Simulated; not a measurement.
# Si2Ir2Tb, r2SCAN: a self-consistent calculation at fixed positions

Program: an electronic-structure code (development build), plane waves with its own PAW datasets. The cell is disordered. It was generated, and needn't be a real material.

## Input

Lengths are in Å, energies in eV and positions fractional. Keys for the starting density, mixing and convergence are left out.

```yaml
crystal:
  lattice:
    - [4.211222, -0.236035, -0.322352]
    - [-0.497949, 5.020632, 0.010697]
    - [-0.633384, -1.59219, 4.162435]
  atoms:
    - { symbol: Si, position: [0.100942, 0.245785, 0.465933] }
    - { symbol: Si, position: [0.397958, 0.647112, 0.506124] }
    - { symbol: Ir, position: [0.196049, 0.00494, 0.874173] }
    - { symbol: Ir, position: [0.615895, 0.138901, 0.599616] }
    - { symbol: Tb, position: [0.756362, 0.692447, 0.096291] }
kpoints:
  mp_grid: { grid: [5, 4, 5], shift: [0.5, 0.0, 0.0] }
magnetization:
  spin_polarized: false
scf:
  occupations: { method: fermi_dirac }
  lower_state_search: standard
hamiltonian:
  pseudopotentials: { kind: paw }
  xc: r2scan
basis:
  ecutwfc: 500
```

## Result

- Free energy: -35127.0662 eV per cell, -7025.4132 eV per atom (its zero depends on the PAW datasets)
- Energy extrapolated to zero smearing: -35126.9922 eV per cell
- Valence electrons: 61
- k-points at the start of the run: 51
- Spin: not polarised

Electrons near each atom are the smooth valence density's integral over a sphere (radii in Å: Si 1.40, Ir 1.40, Tb 1.40). The spheres may overlap, only waves up to 11 Å⁻¹ are summed, and the values aren't ionic charges.

| Atom | Electrons |
|---|---|
| Si 1 | 4.14 |
| Si 2 | 3.97 |
| Ir 3 | 16.16 |
| Ir 4 | 16.44 |
| Tb 5 | 17.07 |

Long-wave Fourier components of the smooth valence density, as the integral over the cell of the density times exp(-iG·r), in electrons:

| h k l | d, Å | Re | Im |
|---|---|---|---|
| 0 1 0 | 4.618 | 15.5 | 2.80 |
| 0 0 1 | 4.093 | 6.22 | 8.00 |
| 1 0 0 | 4.035 | -4.62 | 8.17 |
| 0 1 -1 | 3.872 | -13.2 | 2.24 |
| 1 -1 0 | 3.471 | 5.62 | -14.4 |
| 1 0 -1 | 3.342 | -0.42 | 1.44 |
| 1 1 -1 | 2.864 | -6.01 | -24.4 |
| 1 1 0 | 2.736 | -6.79 | -3.75 |
| 1 -1 1 | 2.728 | 21.7 | -18.4 |
| 0 1 1 | 2.613 | 8.28 | 24.4 |
| 1 -1 -1 | 2.573 | 11.9 | -0.77 |
| 1 0 1 | 2.559 | 15.4 | -2.99 |
| 0 2 -1 | 2.443 | -0.03 | -7.79 |
| 0 2 0 | 2.309 | -1.29 | -13.8 |

This state isn't known to be the ground state. Spin polarisation was switched off, and a magnetic state may lie much lower.
